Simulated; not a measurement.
# Ru3Se2Hg2, r2SCAN: a self-consistent calculation at fixed positions

Program: an electronic-structure code (development build), plane waves with its own PAW datasets. The cell is a known structure type with other elements put in, then strained and with its atoms displaced. It was generated, and needn't be a real material.

## Input

Lengths are in Å, energies in eV and positions fractional. Keys for the starting density, mixing and convergence are left out.

```yaml
crystal:
  lattice:
    - [2.836629, 4.874591, 0.08329]
    - [-2.843038, 4.878292, -0.05143]
    - [0.116356, -3.235366, 4.727354]
  atoms:
    - { symbol: Ru, position: [0.01692, 0.976112, 0.494066] }
    - { symbol: Ru, position: [0.507327, 0.998371, 0.512057] }
    - { symbol: Ru, position: [0.995074, 0.503597, 0.487869] }
    - { symbol: Se, position: [0.25166, 0.296517, 0.84765] }
    - { symbol: Se, position: [0.715671, 0.719188, 0.152147] }
    - { symbol: Hg, position: [0.508465, 0.482526, 0.491359] }
    - { symbol: Hg, position: [0.991474, 0.986024, 0.987553] }
kpoints:
  mp_grid: { grid: [4, 4, 4], shift: [0.0, 0.5, 0.0] }
magnetization:
  spin_polarized: false
scf:
  occupations: { method: fermi_dirac, width: 0.0104 }
  lower_state_search: "off"
hamiltonian:
  pseudopotentials: { kind: paw }
  xc: r2scan
basis:
  ecutwfc: 500
```

## Result

- Free energy: -56282.5491 eV per cell, -8040.3642 eV per atom (its zero depends on the PAW datasets)
- Energy extrapolated to zero smearing: -56282.5480 eV per cell
- Valence electrons: 120
- k-points at the start of the run: 32
- Spin: not polarised

Electrons near each atom are the smooth valence density's integral over a sphere (radii in Å: Ru 1.40, Se 1.40, Hg 1.40). The spheres may overlap, only waves up to 11 Å⁻¹ are summed, and the values aren't ionic charges.

| Atom | Electrons |
|---|---|
| Ru 1 | 15.38 |
| Ru 2 | 15.32 |
| Ru 3 | 15.32 |
| Se 4 | 15.42 |
| Se 5 | 15.52 |
| Hg 6 | 18.69 |
| Hg 7 | 18.63 |

Long-wave Fourier components of the smooth valence density, as its integral over the cell times exp(-iG·r), in electrons:

| h k l | d, Å | Re | Im |
|---|---|---|---|
| 0 0 1 | 4.734 | -23.1 | -0.08 |
| 1 0 0 | 4.699 | 9.76 | 1.06 |
| 1 1 -1 | 4.603 | 5.88 | 0.18 |
| 0 1 0 | 4.585 | 6.21 | 2.29 |
| 0 1 -1 | 4.111 | -5.08 | -1.41 |
| 1 1 0 | 4.032 | -5.41 | 2.59 |
| 1 0 -1 | 3.952 | -3.57 | -1.65 |
| 1 0 1 | 2.938 | 30.9 | 1.75 |
| 1 1 -2 | 2.861 | 28.4 | -0.10 |
| 1 -1 0 | 2.837 | 34.7 | -1.49 |
| 0 1 1 | 2.826 | 28.1 | 2.59 |
| 1 2 -1 | 2.823 | 35.3 | 3.05 |
| 2 1 -1 | 2.819 | 34.8 | 4.61 |
| 0 1 -2 | 2.500 | -7.94 | 3.35 |

This state isn't known to be the ground state.
